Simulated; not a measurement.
# Mo12P4, PBE: a self-consistent calculation at fixed positions

Program: an electronic-structure code (development build), plane waves with its own PAW datasets. The cell is strained, with displaced atoms. It was generated, and needn't be a real material.

## Input

Lengths are in Å, energies in eV and positions fractional. Keys for the starting density, mixing and convergence are left out.

```yaml
crystal:
  lattice:
    - [0.001279, -0.001956, 4.892833]
    - [4.960717, -4.95998, 2.4497]
    - [4.961809, 4.962352, -2.447103]
  atoms:
    - { symbol: Mo, position: [0.354118, 0.017177, 0.169254] }
    - { symbol: Mo, position: [0.614659, 0.183728, 0.003605] }
    - { symbol: Mo, position: [0.207316, 0.996195, 0.828917] }
    - { symbol: Mo, position: [0.825881, 0.802929, 0.992199] }
    - { symbol: Mo, position: [0.557028, 0.004992, 0.566814] }
    - { symbol: Mo, position: [0.436395, 0.584849, 0.010724] }
    - { symbol: Mo, position: [0.945241, 0.999842, 0.388445] }
    - { symbol: Mo, position: [0.034912, 0.402941, 0.997786] }
    - { symbol: Mo, position: [0.481034, 0.359181, 0.333302] }
    - { symbol: Mo, position: [0.139941, 0.371448, 0.630376] }
    - { symbol: Mo, position: [0.48363, 0.651801, 0.650472] }
    - { symbol: Mo, position: [0.849758, 0.6554, 0.355512] }
    - { symbol: P, position: [0.99923, 0.300863, 0.279758] }
    - { symbol: P, position: [0.674219, 0.282685, 0.699772] }
    - { symbol: P, position: [0.000524, 0.723744, 0.707874] }
    - { symbol: P, position: [0.323703, 0.697081, 0.311588] }
kpoints:
  mp_grid: { grid: [4, 3, 3], shift: [0.5, 0.5, 0.5] }
magnetization:
  spin_polarized: false
scf:
  occupations: { method: gaussian, width: 0.0402 }
  lower_state_search: "off"
hamiltonian:
  pseudopotentials: { kind: paw }
  xc: pbe
basis:
  ecutwfc: 420
```

## Result

- Free energy: -62498.9737 eV per cell, -3906.1859 eV per atom (its zero depends on the PAW datasets)
- Energy extrapolated to zero smearing: -62498.9689 eV per cell
- Valence electrons: 188
- k-points at the start of the run: 18
- Spin: not polarised

Electrons near each atom are the smooth valence density's integral over a sphere (radii in Å: Mo 1.40, P 1.39). The spheres may overlap, only waves up to 11 Å⁻¹ are summed, and the values aren't ionic charges.

| Atom | Electrons |
|---|---|
| Mo 1 | 12.95 |
| Mo 2 | 12.85 |
| Mo 3 | 12.84 |
| Mo 4 | 12.74 |
| Mo 5 | 12.84 |
| Mo 6 | 12.81 |
| Mo 7 | 12.78 |
| Mo 8 | 12.89 |
| Mo 9 | 12.97 |
| Mo 10 | 12.79 |
| Mo 11 | 12.84 |
| Mo 12 | 12.91 |
| P 13 | 5.33 |
| P 14 | 5.15 |
| P 15 | 5.30 |
| P 16 | 5.33 |

Long-wave Fourier components of the smooth valence density, as its integral over the cell times exp(-iG·r), in electrons:

| h k l | d, Å | Re | Im |
|---|---|---|---|
| 0 0 1 | 7.017 | 6.49 | -4.60 |
| 0 1 0 | 7.014 | 3.05 | 0.01 |
| 0 1 1 | 4.961 | -4.54 | -3.04 |
| 0 1 -1 | 4.960 | 2.18 | -1.36 |
| 1 1 -1 | 4.389 | -8.68 | -2.72 |
| 1 1 0 | 4.389 | -11.3 | 4.76 |
| 1 0 -1 | 4.387 | -9.37 | -2.65 |
| 1 0 0 | 4.387 | -10.7 | -3.29 |
| 0 0 2 | 3.509 | 15.7 | 0.46 |
| 0 2 0 | 3.507 | 13.3 | -1.49 |
| 1 2 0 | 3.288 | 6.45 | 1.92 |
| 1 2 -1 | 3.288 | 3.55 | -2.77 |
| 1 1 -2 | 3.288 | 0.02 | 0.50 |
| 1 1 1 | 3.287 | 9.29 | -3.55 |

This state isn't known to be the ground state.
